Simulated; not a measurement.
# SnCl2, r2SCAN: a self-consistent calculation at fixed positions

Program: an electronic-structure code (development build), plane waves with its own PAW datasets. The cell is a known structure type with other elements put in, at an estimated volume. It was generated, and needn't be a real material.

## Input

Lengths are in Å, energies in eV and positions fractional. Keys for the starting density, mixing and convergence are left out.

```yaml
crystal:
  lattice:
    - [3.807149, 0.0, 0.0]
    - [-1.903574, 3.297089, 0.0]
    - [0.0, 0.0, 6.12824]
  atoms:
    - { symbol: Sn, position: [0.0, 0.0, 0.0] }
    - { symbol: Cl, position: [0.3333, 0.6667, 0.249] }
    - { symbol: Cl, position: [0.6667, 0.3333, 0.751] }
kpoints:
  mp_grid: { grid: [6, 6, 3], shift: [0.0, 0.0, 0.5] }
magnetization:
  spin_polarized: false
scf:
  occupations: { method: fermi_dirac }
  lower_state_search: "off"
hamiltonian:
  pseudopotentials: { kind: paw }
  xc: r2scan
basis:
  ecutwfc: 500
```

## Result

- Free energy: -8208.2316 eV per cell, -2736.0772 eV per atom (its zero depends on the PAW datasets)
- Energy extrapolated to zero smearing: -8208.2316 eV per cell
- Valence electrons: 28
- k-points at the start of the run: 34
- Spin: not polarised

Electrons near each atom are the smooth valence density's integral over a sphere (radii in Å: Sn 1.40, Cl 1.28). The spheres may overlap, only waves up to 11 Å⁻¹ are summed, and the values aren't ionic charges.

| Atom | Electrons |
|---|---|
| Sn 1 | 12.15 |
| Cl 2 | 6.27 |
| Cl 3 | 6.27 |

Long-wave Fourier components of the smooth valence density, as its integral over the cell times exp(-iG·r), in electrons:

| h k l | d, Å | Re | Im |
|---|---|---|---|
| 0 0 1 | 6.128 | 11.9 | 0.00 |
| 0 1 0 | 3.297 | 4.76 | 0.00 |
| 1 0 0 | 3.297 | 4.76 | 0.00 |
| 1 -1 0 | 3.297 | 4.76 | 0.00 |
| 0 0 2 | 3.064 | 1.09 | 0.00 |
| 0 1 1 | 2.904 | 13.7 | 0.00 |
| 0 1 -1 | 2.904 | 2.06 | 0.00 |
| 1 0 1 | 2.904 | 2.06 | 0.00 |
| 1 0 -1 | 2.904 | 13.7 | 0.00 |
| 1 -1 1 | 2.904 | 13.7 | 0.00 |
| 1 -1 -1 | 2.904 | 2.07 | 0.00 |
| 0 1 2 | 2.244 | 8.31 | 0.00 |
| 0 1 -2 | 2.244 | 7.93 | 0.00 |
| 1 0 2 | 2.244 | 7.93 | 0.00 |

This state isn't known to be the ground state.
